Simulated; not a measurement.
# Cd2Se2, CAM-B3LYP: a self-consistent calculation at fixed positions

Program: an electronic-structure code (development build), plane waves with its own PAW datasets. The cell is a known structure type with other elements put in, then strained and with its atoms displaced. It was generated, and needn't be a real material.

## Input

Lengths are in Å, energies in eV and positions fractional. Keys for the starting density, mixing and convergence are left out.

```yaml
crystal:
  lattice:
    - [1.891628, 3.285637, -0.062094]
    - [-1.83986, 3.255749, -0.029552]
    - [-0.0608, -0.098856, 6.900056]
  atoms:
    - { symbol: Cd, position: [0.011622, 0.066351, 0.992352] }
    - { symbol: Cd, position: [0.999159, 0.912629, 0.515878] }
    - { symbol: Se, position: [0.299582, 0.407184, 0.244186] }
    - { symbol: Se, position: [0.724474, 0.527307, 0.728789] }
kpoints:
  mp_grid: { grid: [3, 3, 2], shift: [0, 0, 0] }
magnetization:
  spin_polarized: false
scf:
  occupations: { method: fermi_dirac }
hamiltonian:
  pseudopotentials: { kind: paw }
  xc: cam_b3lyp
basis:
  ecutwfc: 420
```

## Result

The hybrid ran on the mesh above. Its free energy and density were then corrected to a 6×6×3 mesh, by adding the change that a BLYP run showed between the two meshes.

- Free energy: -27513.4038 eV per cell, -6878.3510 eV per atom (its zero depends on the PAW datasets)
- Valence electrons: 72
- k-points at the start of the run: 10
- Spin: not polarised

Electrons near each atom are the smooth valence density's integral over a sphere (radii in Å: Cd 1.40, Se 1.40). The spheres may overlap, only waves up to 11 Å⁻¹ are summed, and the values aren't ionic charges.

| Atom | Electrons |
|---|---|
| Cd 1 | 18.78 |
| Cd 2 | 18.84 |
| Se 3 | 15.23 |
| Se 4 | 15.41 |

Long-wave Fourier components of the smooth valence density, as its integral over the cell times exp(-iG·r), in electrons:

| h k l | d, Å | Re | Im |
|---|---|---|---|
| 0 0 1 | 6.897 | -1.36 | 2.52 |
| 0 0 2 | 3.449 | 5.31 | -5.55 |
| 1 1 0 | 3.269 | 21.4 | 0.36 |
| 1 0 0 | 3.262 | 23.0 | -0.54 |
| 0 1 0 | 3.219 | 3.89 | -2.74 |
| 1 1 -1 | 2.987 | -20.5 | -16.0 |
| 1 0 -1 | 2.983 | 21.1 | -6.47 |
| 1 1 1 | 2.923 | 21.0 | -6.89 |
| 0 1 1 | 2.918 | -6.23 | -12.5 |
| 1 0 1 | 2.917 | -20.6 | 0.72 |
| 0 1 -1 | 2.916 | 10.0 | -12.8 |
| 1 1 -2 | 2.407 | 22.1 | 1.34 |
| 1 0 -2 | 2.405 | 24.8 | -0.26 |
| 0 1 2 | 2.354 | 37.2 | 6.69 |

This state isn't known to be the ground state.
